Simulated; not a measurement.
# CaTiO3H, a composed functional: a self-consistent calculation at fixed positions

Program: an electronic-structure code (development build), plane waves with its own PAW datasets. The cell is a crystal's, with a point defect. It was generated, and needn't be a real material.

## Input

Lengths are in Å, energies in eV and positions fractional. Keys for the starting density, mixing and convergence are left out.

```yaml
crystal:
  lattice:
    - [2.706826, 2.766111, 0.043883]
    - [2.779106, -2.837529, -0.003793]
    - [-0.028559, -0.033558, -3.650906]
  atoms:
    - { symbol: Ca, position: [0.500843, 0.520154, 0.012823] }
    - { symbol: Ti, position: [0.984148, 0.999705, 0.496693] }
    - { symbol: O, position: [0.01362, 0.991371, 0.97939] }
    - { symbol: O, position: [0.480589, 0.98282, 0.493338] }
    - { symbol: O, position: [0.007249, 0.500708, 0.505184] }
    - { symbol: H, position: [0.016686, 0.419215, 0.240444] }
kpoints:
  mp_grid: { grid: [3, 3, 3], shift: [0, 0, 0] }
magnetization:
  spin_polarized: false
scf:
  occupations: { method: cold, width: 0.0172 }
hamiltonian:
  pseudopotentials: { kind: paw }
  xc: { exchange: pbe, correlation: pbe, exx: { coeff: 0.078 } }
basis:
  ecutwfc: 420
```

## Result

The hybrid ran on the mesh above. Its free energy and density were then corrected to a 5×5×5 mesh, by adding the change that a PBE run showed between the two meshes.

- Free energy: -6039.5366 eV per cell, -1006.5894 eV per atom (its zero depends on the PAW datasets)
- Valence electrons: 41
- k-points at the start of the run: 14
- Spin: not polarised

Electrons near each atom are the smooth valence density's integral over a sphere (radii in Å: Ca 1.40, Ti 1.40, O 0.95, H 0.66). The spheres may overlap, only waves up to 11 Å⁻¹ are summed, and the values aren't ionic charges.

| Atom | Electrons |
|---|---|
| Ca 1 | 8.48 |
| Ti 2 | 12.76 |
| O 3 | 5.85 |
| O 4 | 5.77 |
| O 5 | 5.93 |
| H 6 | 1.01 |

Long-wave Fourier components of the smooth valence density, as its integral over the cell times exp(-iG·r), in electrons:

| h k l | d, Å | Re | Im |
|---|---|---|---|
| 0 1 0 | 3.971 | 6.65 | 1.43 |
| 1 0 0 | 3.869 | 7.54 | -0.48 |
| 0 0 1 | 3.650 | -6.81 | -0.74 |
| 1 -1 0 | 2.801 | 7.35 | 1.15 |
| 1 1 0 | 2.742 | 7.28 | -1.10 |
| 0 1 1 | 2.689 | -7.75 | 1.31 |
| 1 0 -1 | 2.686 | -7.49 | -0.93 |
| 0 1 -1 | 2.685 | -7.35 | -0.56 |
| 1 0 1 | 2.624 | -7.32 | 0.34 |
| 1 -1 -1 | 2.242 | 8.78 | -0.98 |
| 1 1 -1 | 2.209 | 9.10 | -0.99 |
| 1 -1 1 | 2.203 | 9.25 | -0.23 |
| 1 1 1 | 2.176 | 8.50 | -0.17 |
| 0 2 0 | 1.985 | 17.4 | 0.38 |

This state isn't known to be the ground state.
